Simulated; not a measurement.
# Tl4Tm4, PBE: a self-consistent calculation at fixed positions

Program: an electronic-structure code (development build), plane waves with its own PAW datasets. The cell is a crystal's, with a point defect. It was generated, and needn't be a real material.

## Input

Lengths are in Å, energies in eV and positions fractional. Keys for the starting density, mixing and convergence are left out.

```yaml
crystal:
  lattice:
    - [7.693145, 0.004067, -0.012823]
    - [0.004067, 7.702365, 0.004032]
    - [-0.006411, 0.002016, 3.853584]
  atoms:
    - { symbol: Tl, position: [0.988097, 0.028245, 0.974266] }
    - { symbol: Tm, position: [0.984639, 0.50128, 0.041332] }
    - { symbol: Tl, position: [0.472431, 0.981532, 0.011889] }
    - { symbol: Tl, position: [0.500302, 0.49086, 0.976866] }
    - { symbol: Tl, position: [0.25819, 0.238272, 0.483926] }
    - { symbol: Tm, position: [0.238379, 0.765863, 0.444052] }
    - { symbol: Tm, position: [0.734276, 0.247292, 0.503998] }
    - { symbol: Tm, position: [0.760054, 0.743551, 0.484973] }
kpoints:
  mp_grid: { grid: [3, 3, 5], shift: [0.0, 0.0, 0.0] }
magnetization:
  spin_polarized: false
scf:
  occupations: { method: fermi_dirac }
  lower_state_search: "off"
hamiltonian:
  pseudopotentials: { kind: paw }
  xc: pbe
basis:
  ecutwfc: 420
```

## Result

- Free energy: -97423.6636 eV per cell, -12177.9579 eV per atom (its zero depends on the PAW datasets)
- Energy extrapolated to zero smearing: -97422.9480 eV per cell
- Valence electrons: 144
- k-points at the start of the run: 23
- Spin: not polarised

Electrons near each atom are the smooth valence density's integral over a sphere (radii in Å: Tl 1.40, Tm 1.40). The spheres may overlap, only waves up to 11 Å⁻¹ are summed, and the values aren't ionic charges.

| Atom | Electrons |
|---|---|
| Tl 1 | 11.34 |
| Tm 2 | 20.92 |
| Tl 3 | 11.36 |
| Tl 4 | 11.30 |
| Tl 5 | 11.29 |
| Tm 6 | 20.88 |
| Tm 7 | 20.87 |
| Tm 8 | 20.88 |

Long-wave Fourier components of the smooth valence density, as its integral over the cell times exp(-iG·r), in electrons:

| h k l | d, Å | Re | Im |
|---|---|---|---|
| 0 1 0 | 7.702 | -7.48 | 8.40 |
| 1 0 0 | 7.693 | 9.96 | 10.6 |
| 1 1 0 | 5.446 | 0.35 | -3.28 |
| 1 -1 0 | 5.440 | -19.0 | -9.21 |
| 0 0 1 | 3.854 | -17.8 | -10.8 |
| 0 2 0 | 3.851 | -18.6 | -0.10 |
| 2 0 0 | 3.847 | -18.5 | 4.74 |
| 1 0 -1 | 3.450 | 13.5 | -4.98 |
| 0 1 1 | 3.448 | -2.89 | -5.38 |
| 1 2 0 | 3.445 | 13.3 | -13.9 |
| 0 1 -1 | 3.445 | -17.8 | -12.0 |
| 2 1 0 | 3.443 | -13.6 | -9.51 |
| 1 -2 0 | 3.442 | 3.83 | -2.93 |
| 1 0 1 | 3.441 | 3.02 | -13.3 |

This state isn't known to be the ground state.
